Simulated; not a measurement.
# InBa2Cl6Na, r2SCAN: a self-consistent calculation at fixed positions

Program: an electronic-structure code (development build), plane waves with its own PAW datasets. The cell is a known structure type with other elements put in, then strained and with its atoms displaced. It was generated, and needn't be a real material.

## Input

Lengths are in Å, energies in eV and positions fractional. Keys for the starting density, mixing and convergence are left out.

```yaml
crystal:
  lattice:
    - [0.042778, 5.204996, 5.040832]
    - [5.024174, 0.066842, 5.016767]
    - [5.047983, 5.204741, 0.043033]
  atoms:
    - { symbol: In, position: [0.510423, 0.485835, 0.513062] }
    - { symbol: Ba, position: [0.280731, 0.234749, 0.239724] }
    - { symbol: Ba, position: [0.746634, 0.7472, 0.753251] }
    - { symbol: Cl, position: [0.746821, 0.255697, 0.263108] }
    - { symbol: Cl, position: [0.262015, 0.734613, 0.24606] }
    - { symbol: Cl, position: [0.274677, 0.74395, 0.742038] }
    - { symbol: Cl, position: [0.71394, 0.283712, 0.740376] }
    - { symbol: Cl, position: [0.259391, 0.250996, 0.755207] }
    - { symbol: Cl, position: [0.736449, 0.739983, 0.260532] }
    - { symbol: Na, position: [0.016111, 0.012501, 0.980211] }
kpoints:
  mp_grid: { grid: [3, 3, 3], shift: [0.5, 0.0, 0.5] }
magnetization:
  spin_polarized: false
scf:
  occupations: { method: fermi_dirac }
  lower_state_search: "off"
hamiltonian:
  pseudopotentials: { kind: paw }
  xc: r2scan
basis:
  ecutwfc: 500
```

## Result

- Free energy: -25547.1556 eV per cell, -2554.7156 eV per atom (its zero depends on the PAW datasets)
- Energy extrapolated to zero smearing: -25547.0732 eV per cell
- Valence electrons: 84
- k-points at the start of the run: 14
- Spin: not polarised

Electrons near each atom are the smooth valence density's integral over a sphere (radii in Å: In 1.40, Ba 1.40, Cl 1.28, Na 1.40). The spheres may overlap, only waves up to 11 Å⁻¹ are summed, and the values aren't ionic charges.

| Atom | Electrons |
|---|---|
| In 1 | 11.92 |
| Ba 2 | 7.30 |
| Ba 3 | 7.30 |
| Cl 4 | 6.32 |
| Cl 5 | 6.26 |
| Cl 6 | 6.32 |
| Cl 7 | 6.39 |
| Cl 8 | 6.33 |
| Cl 9 | 6.31 |
| Na 10 | 8.50 |

Long-wave Fourier components of the smooth valence density, as its integral over the cell times exp(-iG·r), in electrons:

| h k l | d, Å | Re | Im |
|---|---|---|---|
| 1 1 1 | 5.904 | -3.88 | 0.13 |
| 1 0 0 | 5.838 | -8.02 | -0.13 |
| 0 0 1 | 5.838 | -3.41 | 1.83 |
| 0 1 0 | 5.803 | -4.89 | -1.38 |
| 1 0 1 | 5.171 | 16.7 | -3.17 |
| 0 1 1 | 5.014 | 16.6 | -0.81 |
| 1 1 0 | 5.007 | 16.5 | -1.78 |
| 1 1 2 | 3.623 | 16.0 | -1.12 |
| 2 1 1 | 3.621 | 16.0 | -5.57 |
| 1 -1 0 | 3.576 | 16.2 | -3.38 |
| 0 1 -1 | 3.574 | 15.8 | 0.66 |
| 1 2 1 | 3.550 | 15.7 | 0.33 |
| 1 0 -1 | 3.537 | 15.5 | -2.20 |
| 2 1 2 | 3.124 | -1.26 | 1.66 |

This state isn't known to be the ground state.
